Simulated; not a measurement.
# Ti5Se8Tl, PBE: a self-consistent calculation at fixed positions

Program: an electronic-structure code (development build), plane waves with its own PAW datasets. The cell is disordered. It was generated, and needn't be a real material.

## Input

Lengths are in Å, energies in eV and positions fractional. Keys for the starting density, mixing and convergence are left out.

```yaml
crystal:
  lattice:
    - [6.554214, 0.102571, 0.988001]
    - [0.707677, 6.616584, -0.463972]
    - [-1.019931, 0.238507, 7.084113]
  atoms:
    - { symbol: Ti, position: [0.885564, 0.893493, 0.384602] }
    - { symbol: Ti, position: [0.202891, 0.891773, 0.083505] }
    - { symbol: Ti, position: [0.815292, 0.875509, 0.837237] }
    - { symbol: Ti, position: [0.620356, 0.625713, 0.132108] }
    - { symbol: Se, position: [0.633253, 0.640438, 0.550254] }
    - { symbol: Se, position: [0.778426, 0.343643, 0.791585] }
    - { symbol: Se, position: [0.439855, 0.095278, 0.853822] }
    - { symbol: Se, position: [0.075799, 0.523108, 0.933438] }
    - { symbol: Ti, position: [0.231411, 0.808857, 0.655368] }
    - { symbol: Se, position: [0.461292, 0.960523, 0.382592] }
    - { symbol: Se, position: [0.962684, 0.4608, 0.343386] }
    - { symbol: Se, position: [0.393405, 0.4225, 0.712623] }
    - { symbol: Se, position: [0.652515, 0.274145, 0.420583] }
    - { symbol: Tl, position: [0.328457, 0.312076, 0.181367] }
kpoints:
  mp_grid: { grid: [3, 3, 3], shift: [0.5, 0.0, 0.0] }
magnetization:
  spin_polarized: false
scf:
  occupations: { method: fermi_dirac }
  lower_state_search: "off"
hamiltonian:
  pseudopotentials: { kind: paw }
  xc: pbe
basis:
  ecutwfc: 420
```

## Result

- Free energy: -67690.8840 eV per cell, -4835.0631 eV per atom (its zero depends on the PAW datasets)
- Energy extrapolated to zero smearing: -67690.6093 eV per cell
- Valence electrons: 201
- k-points at the start of the run: 14
- Spin: not polarised

Electrons near each atom are the smooth valence density's integral over a sphere (radii in Å: Ti 1.40, Se 1.40, Tl 1.40). The spheres may overlap, only waves up to 11 Å⁻¹ are summed, and the values aren't ionic charges.

| Atom | Electrons |
|---|---|
| Ti 1 | 10.58 |
| Ti 2 | 10.60 |
| Ti 3 | 10.51 |
| Ti 4 | 10.51 |
| Se 5 | 15.17 |
| Se 6 | 14.93 |
| Se 7 | 15.11 |
| Se 8 | 14.99 |
| Ti 9 | 10.62 |
| Se 10 | 15.09 |
| Se 11 | 14.98 |
| Se 12 | 15.16 |
| Se 13 | 15.14 |
| Tl 14 | 11.43 |

Long-wave Fourier components of the smooth valence density, as the integral over the cell of the density times exp(-iG·r), in electrons:

| h k l | d, Å | Re | Im |
|---|---|---|---|
| 0 0 1 | 7.151 | -10.4 | 8.90 |
| 0 1 0 | 6.621 | -18.6 | -0.45 |
| 1 0 0 | 6.588 | -23.9 | 9.30 |
| 0 1 -1 | 4.989 | -3.34 | 3.54 |
| 1 1 0 | 4.952 | -13.5 | 2.56 |
| 1 0 1 | 4.877 | 17.3 | -30.8 |
| 1 0 -1 | 4.815 | 14.6 | -16.9 |
| 0 1 1 | 4.737 | 1.94 | -9.62 |
| 1 -1 0 | 4.432 | -16.8 | -27.4 |
| 1 1 -1 | 4.128 | -0.55 | -5.59 |
| 1 1 1 | 4.016 | -25.1 | 25.0 |
| 1 -1 1 | 3.843 | 1.34 | -1.17 |
| 1 -1 -1 | 3.696 | -1.53 | -0.86 |
| 0 0 2 | 3.576 | -11.4 | 33.3 |

This state isn't known to be the ground state.
